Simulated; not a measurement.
# Nb, a composed functional: a self-consistent calculation at fixed positions

Program: an electronic-structure code (development build), plane waves with its own PAW datasets. The system is an isolated atom, molecule or cluster in a periodic box.

## Input

Lengths are in Å, energies in eV and positions fractional. Keys for the starting density, mixing and convergence are left out.

```yaml
crystal:
  lattice:
    - [10.548389, 0.0, 0.0]
    - [0.0, 8.344343, 0.0]
    - [0.0, 0.0, 10.542794]
  atoms:
    - { symbol: Nb, position: [0.824038, 0.298785, 0.435783] }
kpoints:
  mp_grid: { grid: [1, 1, 1], shift: [0.0, 0.0, 0.0] }
magnetization:
  spin_polarized: false
scf:
  occupations: { method: cold, width: 0.2116 }
  lower_state_search: "off"
hamiltonian:
  pseudopotentials: { kind: paw }
  xc: { exchange: r2scan, correlation: pbe }
basis:
  ecutwfc: 500
```

## Result

- Free energy: -4553.3017 eV per cell, -4553.3017 eV per atom (its zero depends on the PAW datasets)
- Energy extrapolated to zero smearing: -4553.2876 eV per cell
- Valence electrons: 13
- k-points at the start of the run: 1
- Spin: not polarised

Electrons near each atom are the smooth valence density's integral over a sphere (radii in Å: Nb 1.40). The spheres may overlap, only waves up to 11 Å⁻¹ are summed, and the values aren't ionic charges.

| Atom | Electrons |
|---|---|
| Nb 1 | 10.89 |

Long-wave Fourier components of the smooth valence density, as its integral over the cell times exp(-iG·r), in electrons:

| h k l | d, Å | Re | Im |
|---|---|---|---|
| 1 0 0 | 10.548 | 5.44 | 10.8 |
| 0 0 1 | 10.543 | -11.2 | -4.76 |
| 0 1 0 | 8.344 | -3.50 | -11.0 |
| 1 0 1 | 7.457 | -0.70 | -11.3 |
| 1 0 -1 | 7.457 | -8.68 | -7.34 |
| 1 1 0 | 6.544 | 7.81 | -7.59 |
| 1 -1 0 | 6.544 | -10.8 | 1.72 |
| 0 1 1 | 6.543 | -1.05 | 10.8 |
| 0 1 -1 | 6.543 | 7.10 | 8.26 |
| 1 1 1 | 5.560 | -9.57 | 3.69 |
| 1 1 -1 | 5.560 | -3.95 | 9.47 |
| 1 -1 1 | 5.560 | 9.96 | 2.49 |
| 1 -1 -1 | 5.560 | 8.68 | -5.47 |
| 2 0 0 | 5.274 | -6.08 | 8.16 |

This state isn't known to be the ground state.
